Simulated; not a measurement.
# SrVO3, r2SCANh: a self-consistent calculation at fixed positions

Program: an electronic-structure code (development build), plane waves with its own PAW datasets. The cell is strained, with displaced atoms. It was generated, and needn't be a real material.

## Input

Lengths are in Å, energies in eV and positions fractional. Keys for the starting density, mixing and convergence are left out.

```yaml
crystal:
  lattice:
    - [3.878263, -0.019653, 0.129317]
    - [-0.019653, 3.877929, -0.000942]
    - [0.129317, -0.000942, 3.902332]
  atoms:
    - { symbol: Sr, position: [0.986851, 0.005707, 0.01133] }
    - { symbol: V, position: [0.493216, 0.499357, 0.512741], spin: 2.0 }
    - { symbol: O, position: [0.46232, 0.002989, 0.454425] }
    - { symbol: O, position: [0.010132, 0.46785, 0.481395] }
    - { symbol: O, position: [0.480053, 0.498656, 0.990331] }
kpoints:
  mp_grid: { grid: [5, 5, 5], shift: [0, 0, 0] }
magnetization:
  spin_polarized: true
scf:
  occupations: { method: fermi_dirac }
hamiltonian:
  pseudopotentials: { kind: paw }
  xc: r2scanh
basis:
  ecutwfc: 500
```

## Result

- Free energy: -8183.3655 eV per cell, -1636.6731 eV per atom (its zero depends on the PAW datasets)
- Energy extrapolated to zero smearing: -8183.3620 eV per cell
- Valence electrons: 41
- k-points at the start of the run: 63
- Spin: collinear
- Total spin moment of the cell: about 1.0 μB

Electrons near each atom are the smooth valence density's integral over a sphere (radii in Å: Sr 1.40, V 1.40, O 0.95). The spheres may overlap, only waves up to 11 Å⁻¹ are summed, and the values aren't ionic charges. The spin moments are the program's own, from other spheres that don't overlap.

| Atom | Electrons | Spin moment, μB |
|---|---|---|
| Sr 1 | 8.06 | 0.00 |
| V 2 | 13.18 | 0.79 |
| O 3 | 5.77 | 0.03 |
| O 4 | 5.77 | -0.01 |
| O 5 | 5.76 | -0.03 |

Long-wave Fourier components of the smooth valence density, as its integral over the cell times exp(-iG·r), in electrons:

| h k l | d, Å | Re | Im |
|---|---|---|---|
| 0 0 1 | 3.896 | -8.42 | -1.41 |
| 0 1 0 | 3.878 | -8.45 | -1.44 |
| 1 0 0 | 3.872 | -8.44 | -2.10 |
| 1 0 1 | 2.842 | 7.32 | 0.89 |
| 1 -1 0 | 2.754 | 7.71 | 1.33 |
| 0 1 1 | 2.748 | 7.41 | -1.15 |
| 0 1 -1 | 2.748 | 7.60 | 2.70 |
| 1 1 0 | 2.726 | 7.46 | -0.40 |
| 1 0 -1 | 2.659 | 7.12 | 1.81 |
| 1 -1 1 | 2.300 | 6.88 | 2.42 |
| 1 1 1 | 2.284 | 6.76 | 3.52 |
| 1 -1 -1 | 2.200 | 6.71 | -1.44 |
| 1 1 -1 | 2.186 | 6.94 | -0.39 |
| 0 0 2 | 1.948 | 15.8 | 1.48 |

This state isn't known to be the ground state. A hybrid can settle in a wrong state on a partly filled d or f shell, so these values are doubtful.
